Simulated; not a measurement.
# Pd2Se2, r2SCAN: a self-consistent calculation at fixed positions

Program: an electronic-structure code (development build), plane waves with its own PAW datasets. The cell is a known structure type with other elements put in, at an estimated volume. It was generated, and needn't be a real material.

## Input

Lengths are in Å, energies in eV and positions fractional. Keys for the starting density, mixing and convergence are left out.

```yaml
crystal:
  lattice:
    - [5.6128016, 2.8064008, 2.8064008]
    - [2.8064008, 5.6128016, 2.8064008]
    - [2.8064008, 2.8064008, 5.6128016]
  atoms:
    - { symbol: Pd, position: [0.0, 0.0, 0.0], spin: 2.0 }
    - { symbol: Pd, position: [0.5, 0.5, 0.5], spin: 2.0 }
    - { symbol: Se, position: [0.25, 0.25, 0.25] }
    - { symbol: Se, position: [0.75, 0.75, 0.75] }
kpoints:
  mp_grid: { grid: [5, 5, 5], shift: [0.0, 0.0, 0.0] }
magnetization:
  spin_polarized: true
scf:
  occupations: { method: fermi_dirac, width: 0.0179 }
hamiltonian:
  pseudopotentials: { kind: paw }
  xc: r2scan
basis:
  ecutwfc: 500
```

## Result

- Free energy: -24927.8564 eV per cell, -6231.9641 eV per atom (its zero depends on the PAW datasets)
- Energy extrapolated to zero smearing: -24927.8551 eV per cell
- Valence electrons: 68
- k-points at the start of the run: 19
- Spin: collinear
- Total spin moment of the cell: about 0.5 μB

Electrons near each atom are the smooth valence density's integral over a sphere (radii in Å: Pd 1.40, Se 1.40). The spheres may overlap, only waves up to 11 Å⁻¹ are summed, and the values aren't ionic charges. The spin moments are the program's own, from other spheres that don't overlap.

| Atom | Electrons | Spin moment, μB |
|---|---|---|
| Pd 1 | 16.99 | 0.16 |
| Pd 2 | 16.99 | 0.16 |
| Se 3 | 14.80 | 0.07 |
| Se 4 | 14.80 | 0.07 |

Long-wave Fourier components of the smooth valence density, as the integral over the cell of the density times exp(-iG·r), in electrons:

| h k l | d, Å | Re | Im |
|---|---|---|---|
| 0 1 1 | 3.241 | 1.91 | 0.00 |
| 2 2 2 | 3.241 | 1.93 | 0.00 |
| 1 0 1 | 3.241 | 1.91 | 0.00 |
| 1 1 0 | 3.241 | 1.91 | 0.00 |
| 1 1 2 | 2.806 | 42.7 | 0.00 |
| 1 2 1 | 2.806 | 42.7 | 0.00 |
| 2 1 1 | 2.806 | 42.7 | 0.00 |
| 1 -1 0 | 1.984 | 30.1 | 0.00 |
| 2 3 3 | 1.984 | 30.1 | 0.00 |
| 3 2 3 | 1.984 | 30.1 | 0.00 |
| 3 3 2 | 1.984 | 30.1 | 0.00 |
| 0 1 -1 | 1.984 | 30.1 | 0.00 |
| 1 0 -1 | 1.984 | 30.1 | 0.00 |
| 3 3 4 | 1.692 | -1.84 | 0.00 |

This state isn't known to be the ground state.
